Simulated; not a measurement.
# GaSrLi2S4, PBE: a self-consistent calculation at fixed positions

Program: an electronic-structure code (development build), plane waves with its own PAW datasets. The cell is a known structure type with other elements put in, at an estimated volume. It was generated, and needn't be a real material.

## Input

Lengths are in Å, energies in eV and positions fractional. Keys for the starting density, mixing and convergence are left out.

```yaml
crystal:
  lattice:
    - [-3.254133, 3.254133, 3.869384]
    - [3.254133, -3.254133, 3.869384]
    - [3.254133, 3.254133, -3.869384]
  atoms:
    - { symbol: Ga, position: [0.0, 0.0, 0.0] }
    - { symbol: Sr, position: [0.5, 0.5, 0.0] }
    - { symbol: Li, position: [0.25, 0.75, 0.5] }
    - { symbol: Li, position: [0.75, 0.25, 0.5] }
    - { symbol: S, position: [0.03526, 0.03526, 0.4132] }
    - { symbol: S, position: [0.96474, 0.37794, 0.0] }
    - { symbol: S, position: [0.62206, 0.62206, 0.5868] }
    - { symbol: S, position: [0.37794, 0.96474, 0.0] }
kpoints:
  mp_grid: { grid: [4, 4, 4], shift: [0.5, 0.5, 0.5] }
magnetization:
  spin_polarized: false
scf:
  occupations: { method: fermi_dirac }
  lower_state_search: "off"
hamiltonian:
  pseudopotentials: { kind: paw }
  xc: pbe
basis:
  ecutwfc: 420
```

## Result

- Free energy: -11354.2391 eV per cell, -1419.2799 eV per atom (its zero depends on the PAW datasets)
- Energy extrapolated to zero smearing: -11354.1415 eV per cell
- Valence electrons: 53
- k-points at the start of the run: 11
- Spin: not polarised

Electrons near each atom are the smooth valence density's integral over a sphere (radii in Å: Ga 1.40, Sr 1.40, Li 1.40, S 1.32). The spheres may overlap, only waves up to 11 Å⁻¹ are summed, and the values aren't ionic charges.

| Atom | Electrons |
|---|---|
| Ga 1 | 12.23 |
| Sr 2 | 8.03 |
| Li 3 | 2.93 |
| Li 4 | 2.93 |
| S 5 | 5.33 |
| S 6 | 5.33 |
| S 7 | 5.33 |
| S 8 | 5.33 |

Long-wave Fourier components of the smooth valence density, as its integral over the cell times exp(-iG·r), in electrons:

| h k l | d, Å | Re | Im |
|---|---|---|---|
| 0 1 0 | 4.981 | 6.24 | 0.00 |
| 0 1 -1 | 4.981 | 6.24 | 0.00 |
| 1 0 0 | 4.981 | 6.24 | 0.00 |
| 1 0 -1 | 4.981 | 6.24 | 0.00 |
| 1 -1 0 | 4.602 | 14.3 | 0.00 |
| 0 0 1 | 4.602 | 14.3 | 0.00 |
| 1 1 -1 | 3.869 | 3.59 | 0.00 |
| 1 -1 1 | 3.254 | 7.89 | 0.00 |
| 1 -1 -1 | 3.254 | 7.89 | 0.00 |
| 0 2 -1 | 2.962 | 16.8 | 8.09 |
| 1 1 0 | 2.962 | 16.8 | -8.09 |
| 1 1 -2 | 2.962 | 16.8 | -8.09 |
| 2 0 -1 | 2.962 | 16.8 | 8.09 |
| 1 -2 0 | 2.724 | 3.49 | -3.93 |

This state isn't known to be the ground state.
